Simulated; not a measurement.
# KIS2, a composed functional: a self-consistent calculation at fixed positions

Program: an electronic-structure code (development build), plane waves with its own PAW datasets. The cell is a known structure type with other elements put in, then strained and with its atoms displaced. It was generated, and needn't be a real material.

## Input

Lengths are in Å, energies in eV and positions fractional. Keys for the starting density, mixing and convergence are left out.

```yaml
crystal:
  lattice:
    - [4.189693, 0.010495, -0.007434]
    - [-2.085758, 3.626265, -0.005601]
    - [-0.019702, -2.440749, 7.743867]
  atoms:
    - { symbol: K, position: [0.012965, 0.016332, 0.996401] }
    - { symbol: I, position: [0.502643, 0.003549, 0.496532] }
    - { symbol: S, position: [0.224384, 0.460075, 0.696962] }
    - { symbol: S, position: [0.775748, 0.536952, 0.298469] }
kpoints:
  mp_grid: { grid: [3, 3, 1], shift: [0, 0, 0] }
magnetization:
  spin_polarized: false
scf:
  occupations: { method: fermi_dirac, width: 0.031 }
hamiltonian:
  pseudopotentials: { kind: paw }
  xc:
    exchange: hjs_pbesol
    correlation: pbesol
    exx: { coeff: 0.263, omega: 0.226 }
basis:
  ecutwfc: 420
```

## Result

The hybrid ran on the mesh above. Its free energy and density were then corrected to a 5×5×3 mesh, by adding the change that a PBEsol run showed between the two meshes.

- Free energy: -10764.1365 eV per cell, -2691.0341 eV per atom (its zero depends on the PAW datasets)
- Valence electrons: 38
- k-points at the start of the run: 5
- Spin: not polarised

Electrons near each atom are the smooth valence density's integral over a sphere (radii in Å: K 1.40, I 1.40, S 1.32). The spheres may overlap, only waves up to 11 Å⁻¹ are summed, and the values aren't ionic charges.

| Atom | Electrons |
|---|---|
| K 1 | 7.82 |
| I 2 | 14.78 |
| S 3 | 5.10 |
| S 4 | 5.10 |

Long-wave Fourier components of the smooth valence density, as its integral over the cell times exp(-iG·r), in electrons:

| h k l | d, Å | Re | Im |
|---|---|---|---|
| 0 0 1 | 7.737 | -10.8 | -0.20 |
| 0 0 2 | 3.869 | 12.0 | 0.62 |
| 0 1 -1 | 3.591 | -5.11 | -0.23 |
| 1 0 0 | 3.590 | -4.52 | -0.29 |
| 1 -1 0 | 3.578 | -5.06 | 0.06 |
| 1 0 -1 | 3.476 | 10.4 | -0.93 |
| 0 1 0 | 3.461 | 10.5 | -0.89 |
| 1 -1 1 | 3.456 | 10.5 | 0.53 |
| 0 1 -2 | 3.086 | 20.3 | -1.52 |
| 1 0 1 | 3.074 | 20.2 | -0.18 |
| 1 -1 -1 | 3.073 | 20.3 | -0.29 |
| 1 0 -2 | 2.871 | -2.63 | -0.10 |
| 1 -1 2 | 2.855 | -2.29 | -0.11 |
| 0 1 1 | 2.853 | -2.25 | -0.33 |

This state isn't known to be the ground state.
